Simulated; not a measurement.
# Cl2In2Si, Hartree-Fock: a self-consistent calculation at fixed positions

Program: an electronic-structure code (development build), plane waves with its own PAW datasets. The cell is a known structure type with other elements put in, then strained and with its atoms displaced. It was generated, and needn't be a real material.

## Input

Lengths are in Å, energies in eV and positions fractional. Keys for the starting density, mixing and convergence are left out.

```yaml
crystal:
  lattice:
    - [1.869222, 3.280891, -0.011415]
    - [-1.909851, 3.304349, -0.062005]
    - [0.127163, -0.106548, 9.3376]
  atoms:
    - { symbol: Cl, position: [0.325429, 0.322035, 0.835958] }
    - { symbol: Cl, position: [0.66528, 0.639492, 0.157243] }
    - { symbol: In, position: [0.355084, 0.329758, 0.342768] }
    - { symbol: In, position: [0.642282, 0.690642, 0.649] }
    - { symbol: Si, position: [0.007945, 0.995077, 0.496756] }
kpoints:
  mp_grid: { grid: [4, 4, 1], shift: [0, 0, 0] }
magnetization:
  spin_polarized: false
scf:
  occupations: { method: fermi_dirac }
hamiltonian:
  pseudopotentials: { kind: paw }
  xc: hf
basis:
  ecutwfc: 420
```

## Result

The hybrid ran on the mesh above. Its free energy and density were then corrected to a 6×6×2 mesh, by adding the change that a PBE run showed between the two meshes.

- Free energy: -13832.6207 eV per cell, -2766.5241 eV per atom (its zero depends on the PAW datasets)
- Valence electrons: 44
- k-points at the start of the run: 10
- Spin: not polarised

Electrons near each atom are the smooth valence density's integral over a sphere (radii in Å: Cl 1.28, In 1.40, Si 1.40). The spheres may overlap, only waves up to 11 Å⁻¹ are summed, and the values aren't ionic charges.

| Atom | Electrons |
|---|---|
| Cl 1 | 6.25 |
| Cl 2 | 6.25 |
| In 3 | 11.34 |
| In 4 | 11.35 |
| Si 5 | 3.63 |

Long-wave Fourier components of the smooth valence density, as its integral over the cell times exp(-iG·r), in electrons:

| h k l | d, Å | Re | Im |
|---|---|---|---|
| 0 0 1 | 9.333 | -10.3 | -0.28 |
| 0 0 2 | 4.667 | -8.74 | -0.43 |
| 0 1 0 | 3.294 | -9.64 | -0.04 |
| 1 1 0 | 3.292 | -9.47 | -0.20 |
| 1 0 0 | 3.260 | -12.3 | -0.27 |
| 0 1 -1 | 3.140 | 6.46 | -2.17 |
| 1 1 -1 | 3.126 | -4.84 | 1.12 |
| 0 0 3 | 3.111 | 6.34 | 0.61 |
| 1 0 1 | 3.089 | -1.96 | 0.07 |
| 1 1 1 | 3.083 | 6.72 | -1.73 |
| 0 1 1 | 3.073 | -5.63 | 0.67 |
| 1 0 -1 | 3.066 | 6.77 | -0.24 |
| 0 1 -2 | 2.736 | -12.1 | 0.89 |
| 1 1 -2 | 2.719 | 20.4 | -0.86 |

This state isn't known to be the ground state.
